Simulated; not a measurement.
# Co2CdB2, PBE0: a self-consistent calculation at fixed positions

Program: an electronic-structure code (development build), plane waves with its own PAW datasets. The cell is a known structure type with other elements put in, then strained and with its atoms displaced. It was generated, and needn't be a real material.

## Input

Lengths are in Å, energies in eV and positions fractional. Keys for the starting density, mixing and convergence are left out.

```yaml
crystal:
  lattice:
    - [-0.002729, 3.556575, 0.161978]
    - [3.305778, -0.002729, -0.026999]
    - [1.687272, 1.562462, -4.600022]
  atoms:
    - { symbol: Co, position: [0.747395, 0.232486, 0.5264] }
    - { symbol: Co, position: [0.207564, 0.724237, 0.505425] }
    - { symbol: Cd, position: [0.041395, 0.033448, 0.983353] }
    - { symbol: B, position: [0.404913, 0.378091, 0.275992] }
    - { symbol: B, position: [0.631617, 0.61117, 0.740953] }
kpoints:
  mp_grid: { grid: [3, 4, 2], shift: [0, 0, 0] }
magnetization:
  spin_polarized: false
scf:
  occupations: { method: fermi_dirac, width: 0.0294 }
hamiltonian:
  pseudopotentials: { kind: paw }
  xc: pbe0
basis:
  ecutwfc: 420
```

## Result

The hybrid ran on the mesh above. Its free energy and density were then corrected to a 5×6×4 mesh, by adding the change that a PBE run showed between the two meshes.

- Free energy: -18815.7036 eV per cell, -3763.1407 eV per atom (its zero depends on the PAW datasets)
- Valence electrons: 60
- k-points at the start of the run: 14
- Spin: not polarised

Electrons near each atom are the smooth valence density's integral over a sphere (radii in Å: Co 1.39, Cd 1.40, B 1.15). The spheres may overlap, only waves up to 11 Å⁻¹ are summed, and the values aren't ionic charges.

| Atom | Electrons |
|---|---|
| Co 1 | 17.69 |
| Co 2 | 17.61 |
| Cd 3 | 18.79 |
| B 4 | 2.87 |
| B 5 | 3.00 |

Long-wave Fourier components of the smooth valence density, as its integral over the cell times exp(-iG·r), in electrons:

| h k l | d, Å | Re | Im |
|---|---|---|---|
| 0 0 1 | 4.652 | -13.6 | 4.74 |
| 1 0 0 | 3.418 | 14.9 | -2.99 |
| 1 0 1 | 3.217 | 7.27 | -2.12 |
| 0 1 1 | 3.130 | 14.5 | -1.36 |
| 0 1 0 | 3.099 | 10.7 | -3.02 |
| 1 0 -1 | 2.448 | 10.9 | -4.49 |
| 1 -1 0 | 2.418 | -9.13 | -0.95 |
| 1 1 1 | 2.417 | -9.15 | -8.17 |
| 0 0 2 | 2.326 | 30.2 | -1.82 |
| 0 1 2 | 2.280 | 8.65 | 0.10 |
| 0 1 -1 | 2.244 | 10.3 | -3.38 |
| 1 0 2 | 2.236 | 17.1 | -1.14 |
| 1 -1 -1 | 2.214 | 30.8 | 0.60 |
| 1 1 0 | 2.191 | 28.9 | 0.94 |

This state isn't known to be the ground state.
